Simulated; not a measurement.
# BaSnAg2Se4, PBE: a self-consistent calculation at fixed positions

Program: an electronic-structure code (development build), plane waves with its own PAW datasets. The cell is a known structure type with other elements put in, then strained and with its atoms displaced. It was generated, and needn't be a real material.

## Input

Lengths are in Å, energies in eV and positions fractional. Keys for the starting density, mixing and convergence are left out.

```yaml
crystal:
  lattice:
    - [-3.718694, 4.2001, 3.549383]
    - [3.678746, -4.285424, 3.60889]
    - [3.723876, 4.289973, -3.65043]
  atoms:
    - { symbol: Ba, position: [0.963967, 0.95557, 0.984146] }
    - { symbol: Sn, position: [0.534297, 0.010656, 0.491004] }
    - { symbol: Ag, position: [0.144687, 0.484198, 0.690986] }
    - { symbol: Ag, position: [0.828849, 0.544498, 0.331021] }
    - { symbol: Se, position: [0.500764, 0.382801, 0.526727] }
    - { symbol: Se, position: [0.846659, 0.01086, 0.468073] }
    - { symbol: Se, position: [0.487365, 0.984754, 0.85526] }
    - { symbol: Se, position: [0.150633, 0.63035, 0.130517] }
kpoints:
  mp_grid: { grid: [4, 4, 3], shift: [0.0, 0.5, 0.0] }
magnetization:
  spin_polarized: false
scf:
  occupations: { method: fermi_dirac }
  lower_state_search: "off"
hamiltonian:
  pseudopotentials: { kind: paw }
  xc: pbe
basis:
  ecutwfc: 420
```

## Result

- Free energy: -49034.9373 eV per cell, -6129.3672 eV per atom (its zero depends on the PAW datasets)
- Energy extrapolated to zero smearing: -49034.9367 eV per cell
- Valence electrons: 126
- k-points at the start of the run: 24
- Spin: not polarised

Electrons near each atom are the smooth valence density's integral over a sphere (radii in Å: Ba 1.40, Sn 1.40, Ag 1.40, Se 1.40). The spheres may overlap, only waves up to 11 Å⁻¹ are summed, and the values aren't ionic charges.

| Atom | Electrons |
|---|---|
| Ba 1 | 7.34 |
| Sn 2 | 12.74 |
| Ag 3 | 18.06 |
| Ag 4 | 17.89 |
| Se 5 | 15.03 |
| Se 6 | 15.52 |
| Se 7 | 15.01 |
| Se 8 | 15.10 |

Long-wave Fourier components of the smooth valence density, as its integral over the cell times exp(-iG·r), in electrons:

| h k l | d, Å | Re | Im |
|---|---|---|---|
| 0 0 1 | 5.582 | -28.3 | 1.40 |
| 1 -1 0 | 5.576 | -27.5 | 3.72 |
| 0 1 -1 | 5.537 | -5.65 | 7.03 |
| 1 0 0 | 5.408 | 1.59 | 4.52 |
| 1 0 -1 | 5.174 | -6.62 | -5.88 |
| 0 1 0 | 5.117 | -6.65 | 5.12 |
| 1 -1 1 | 4.244 | -32.9 | -4.36 |
| 1 -1 -1 | 3.701 | 6.31 | 3.79 |
| 1 1 -1 | 3.578 | 6.65 | 1.14 |
| 0 1 -2 | 3.311 | 28.5 | -35.6 |
| 1 -2 1 | 3.293 | 33.1 | -29.4 |
| 2 -1 0 | 3.253 | 19.2 | 30.5 |
| 1 0 1 | 3.241 | 24.2 | -33.3 |
| 1 0 -2 | 3.090 | 12.6 | 25.0 |

This state isn't known to be the ground state.
